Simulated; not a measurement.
# Y2O2Pt, r2SCAN: a self-consistent calculation at fixed positions

Program: an electronic-structure code (development build), plane waves with its own PAW datasets. The cell is a known structure type with other elements put in, then strained and with its atoms displaced. It was generated, and needn't be a real material.

## Input

Lengths are in Å, energies in eV and positions fractional. Keys for the starting density, mixing and convergence are left out.

```yaml
crystal:
  lattice:
    - [0.079363, 3.287097, 0.044547]
    - [4.742685, 0.116665, -0.055107]
    - [2.468642, 1.633411, -5.087323]
  atoms:
    - { symbol: "Y", position: [0.339827, 0.325353, 0.347928] }
    - { symbol: "Y", position: [0.662401, 0.679306, 0.624841] }
    - { symbol: O, position: [0.374626, 0.875188, 0.271134] }
    - { symbol: O, position: [0.641238, 0.156688, 0.727565] }
    - { symbol: Pt, position: [0.026034, 0.011736, 0.990866] }
kpoints:
  mp_grid: { grid: [6, 4, 4], shift: [0.0, 0.5, 0.0] }
magnetization:
  spin_polarized: false
scf:
  occupations: { method: fermi_dirac }
  lower_state_search: "off"
hamiltonian:
  pseudopotentials: { kind: paw }
  xc: r2scan
basis:
  ecutwfc: 500
```

## Result

- Free energy: -21394.7778 eV per cell, -4278.9556 eV per atom (its zero depends on the PAW datasets)
- Energy extrapolated to zero smearing: -21394.7244 eV per cell
- Valence electrons: 52
- k-points at the start of the run: 48
- Spin: not polarised

Electrons near each atom are the smooth valence density's integral over a sphere (radii in Å: Y 1.40, O 0.95, Pt 1.40). The spheres may overlap, only waves up to 11 Å⁻¹ are summed, and the values aren't ionic charges.

| Atom | Electrons |
|---|---|
| Y 1 | 9.00 |
| Y 2 | 9.03 |
| O 3 | 5.72 |
| O 4 | 5.71 |
| Pt 5 | 17.06 |

Long-wave Fourier components of the smooth valence density, as its integral over the cell times exp(-iG·r), in electrons:

| h k l | d, Å | Re | Im |
|---|---|---|---|
| 0 0 1 | 5.080 | 3.06 | -0.05 |
| 0 1 1 | 4.333 | 15.1 | -1.32 |
| 0 1 0 | 4.255 | 13.8 | -1.58 |
| 1 0 0 | 3.150 | -0.48 | -1.51 |
| 1 0 1 | 3.099 | 2.28 | -1.20 |
| 0 1 2 | 2.787 | 12.3 | 2.52 |
| 1 1 1 | 2.763 | 10.8 | 0.07 |
| 0 1 -1 | 2.724 | 11.7 | -1.43 |
| 1 -1 0 | 2.638 | 10.1 | -1.21 |
| 0 0 2 | 2.540 | 0.00 | 0.75 |
| 1 1 0 | 2.437 | 5.31 | -2.13 |
| 1 1 2 | 2.417 | 3.59 | -2.06 |
| 1 0 -1 | 2.391 | 22.2 | -2.93 |
| 1 -1 -1 | 2.376 | 4.55 | -0.87 |

This state isn't known to be the ground state.
